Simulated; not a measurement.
# C5O2H12, r2SCAN: a self-consistent calculation at fixed positions

Program: an electronic-structure code (development build), plane waves with its own PAW datasets. The system is an isolated atom, molecule or cluster in a periodic box.

## Input

Lengths are in Å, energies in eV and positions fractional. Keys for the starting density, mixing and convergence are left out.

```yaml
crystal:
  lattice:
    - [13.413685, 0.0, 0.0]
    - [0.0, 12.878207, 0.0]
    - [0.0, 0.0, 13.986412]
  atoms:
    - { symbol: C, position: [0.559271536, 0.548539449, 0.465419023] }
    - { symbol: O, position: [0.650512053, 0.522256086, 0.413307505] }
    - { symbol: O, position: [0.549025287, 0.506354015, 0.548092355] }
    - { symbol: C, position: [0.474457279, 0.562418561, 0.604528794] }
    - { symbol: C, position: [0.47802228, 0.514773756, 0.394747588] }
    - { symbol: C, position: [0.383046587, 0.585176038, 0.408171678] }
    - { symbol: C, position: [0.446404963, 0.401333116, 0.408560394] }
    - { symbol: H, position: [0.556294297, 0.629782715, 0.460397455] }
    - { symbol: H, position: [0.665185493, 0.568634512, 0.368148948] }
    - { symbol: H, position: [0.398498237, 0.535415769, 0.582974828] }
    - { symbol: H, position: [0.49020327, 0.547699841, 0.678895756] }
    - { symbol: H, position: [0.481930605, 0.643261735, 0.589546179] }
    - { symbol: H, position: [0.497061798, 0.520814802, 0.321104244] }
    - { symbol: H, position: [0.341119067, 0.593505467, 0.346512172] }
    - { symbol: H, position: [0.334814507, 0.536636969, 0.459474763] }
    - { symbol: H, position: [0.400825277, 0.651263867, 0.440090158] }
    - { symbol: H, position: [0.421338032, 0.385682266, 0.481070747] }
    - { symbol: H, position: [0.399477007, 0.372164247, 0.363200308] }
    - { symbol: H, position: [0.520970377, 0.348736133, 0.405338429] }
kpoints:
  mp_grid: { grid: [1, 1, 1], shift: [0.0, 0.0, 0.0] }
magnetization:
  spin_polarized: false
scf:
  occupations: { method: fermi_dirac }
  lower_state_search: "off"
hamiltonian:
  pseudopotentials: { kind: paw }
  xc: r2scan
basis:
  ecutwfc: 500
```

## Result

- Free energy: -2585.3973 eV per cell, -136.0735 eV per atom (its zero depends on the PAW datasets)
- Energy extrapolated to zero smearing: -2585.3973 eV per cell
- Valence electrons: 44
- k-points at the start of the run: 1
- Spin: not polarised

Electrons near each atom are the smooth valence density's integral over a sphere (radii in Å: C 1.06, O 0.95, H 0.66). The spheres may overlap, only waves up to 11 Å⁻¹ are summed, and the values aren't ionic charges.

| Atom | Electrons |
|---|---|
| C 1 | 5.33 |
| O 2 | 6.04 |
| O 3 | 6.11 |
| C 4 | 4.67 |
| C 5 | 4.68 |
| C 6 | 4.71 |
| C 7 | 4.66 |
| H 8 | 0.97 |
| H 9 | 1.28 |
| H 10 | 0.86 |
| H 11 | 0.90 |
| H 12 | 0.92 |
| H 13 | 0.93 |
| H 14 | 0.95 |
| H 15 | 0.82 |
| H 16 | 1.02 |
| H 17 | 0.89 |
| H 18 | 1.05 |
| H 19 | 0.76 |

Long-wave Fourier components of the smooth valence density, as its integral over the cell times exp(-iG·r), in electrons:

| h k l | d, Å | Re | Im |
|---|---|---|---|
| 0 0 1 | 13.986 | -36.3 | -9.19 |
| 1 0 0 | 13.414 | -36.5 | 0.33 |
| 0 1 0 | 12.878 | -38.7 | 5.52 |
| 1 0 1 | 9.681 | 29.8 | 5.28 |
| 1 0 -1 | 9.681 | 30.3 | -7.04 |
| 0 1 1 | 9.474 | 31.3 | 3.20 |
| 0 1 -1 | 9.474 | 32.7 | -12.3 |
| 1 1 0 | 9.290 | 31.9 | -5.45 |
| 1 -1 0 | 9.290 | 32.0 | 2.62 |
| 1 1 1 | 7.738 | -25.1 | 0.24 |
| 1 1 -1 | 7.738 | -27.3 | 9.84 |
| 1 -1 1 | 7.738 | -28.1 | -6.94 |
| 1 -1 -1 | 7.738 | -25.0 | 3.70 |
| 0 0 2 | 6.993 | 18.2 | 13.7 |

This state isn't known to be the ground state.
